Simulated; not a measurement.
# SrMg6GeTe, PBEsol: a self-consistent calculation at fixed positions

Program: an electronic-structure code (development build), plane waves with its own PAW datasets. The cell is a known structure type with other elements put in, at an estimated volume. It was generated, and needn't be a real material.

## Input

Lengths are in Å, energies in eV and positions fractional. Keys for the starting density, mixing and convergence are left out.

```yaml
crystal:
  lattice:
    - [2.81208, 4.870665, 0.0]
    - [-2.81208, 4.870665, 0.0]
    - [0.0, 0.0, 5.999736]
  atoms:
    - { symbol: Sr, position: [0.0, 0.0, 0.0] }
    - { symbol: Mg, position: [0.38, 0.625, 0.3111] }
    - { symbol: Mg, position: [0.995, 0.38, 0.3111] }
    - { symbol: Mg, position: [0.625, 0.995, 0.3111] }
    - { symbol: Mg, position: [0.995, 0.625, 0.6889] }
    - { symbol: Mg, position: [0.625, 0.38, 0.6889] }
    - { symbol: Mg, position: [0.38, 0.995, 0.6889] }
    - { symbol: Ge, position: [0.6667, 0.6666, 0.5] }
    - { symbol: Te, position: [0.3333, 0.3334, 0.5] }
kpoints:
  mp_grid: { grid: [4, 4, 3], shift: [0.0, 0.0, 0.5] }
magnetization:
  spin_polarized: false
scf:
  occupations: { method: fermi_dirac }
  lower_state_search: "off"
hamiltonian:
  pseudopotentials: { kind: paw }
  xc: pbesol
basis:
  ecutwfc: 420
```

## Result

- Free energy: -26094.0659 eV per cell, -2899.3407 eV per atom (its zero depends on the PAW datasets)
- Energy extrapolated to zero smearing: -26093.9837 eV per cell
- Valence electrons: 100
- k-points at the start of the run: 17
- Spin: not polarised

Electrons near each atom are the smooth valence density's integral over a sphere (radii in Å: Sr 1.40, Mg 1.40, Ge 1.40, Te 1.40). The spheres may overlap, only waves up to 11 Å⁻¹ are summed, and the values aren't ionic charges.

| Atom | Electrons |
|---|---|
| Sr 1 | 8.31 |
| Mg 2 | 10.06 |
| Mg 3 | 10.06 |
| Mg 4 | 10.05 |
| Mg 5 | 10.06 |
| Mg 6 | 10.06 |
| Mg 7 | 10.05 |
| Ge 8 | 14.39 |
| Te 9 | 15.55 |

Long-wave Fourier components of the smooth valence density, as its integral over the cell times exp(-iG·r), in electrons:

| h k l | d, Å | Re | Im |
|---|---|---|---|
| 0 0 1 | 6.000 | -38.6 | 0.00 |
| 0 1 0 | 4.871 | -12.8 | 0.33 |
| 1 1 0 | 4.871 | -12.8 | -0.33 |
| 1 0 0 | 4.871 | -12.8 | 0.33 |
| 0 1 1 | 3.781 | 19.5 | -0.20 |
| 0 1 -1 | 3.781 | 19.5 | -0.20 |
| 1 0 1 | 3.781 | 19.5 | -0.20 |
| 1 0 -1 | 3.781 | 19.5 | -0.20 |
| 1 1 1 | 3.781 | 19.5 | 0.20 |
| 1 1 -1 | 3.781 | 19.5 | 0.20 |
| 0 0 2 | 3.000 | -6.32 | 0.00 |
| 1 2 0 | 2.812 | 3.49 | 0.00 |
| 1 -1 0 | 2.812 | 3.49 | 0.00 |
| 2 1 0 | 2.812 | 3.49 | 0.00 |

This state isn't known to be the ground state.
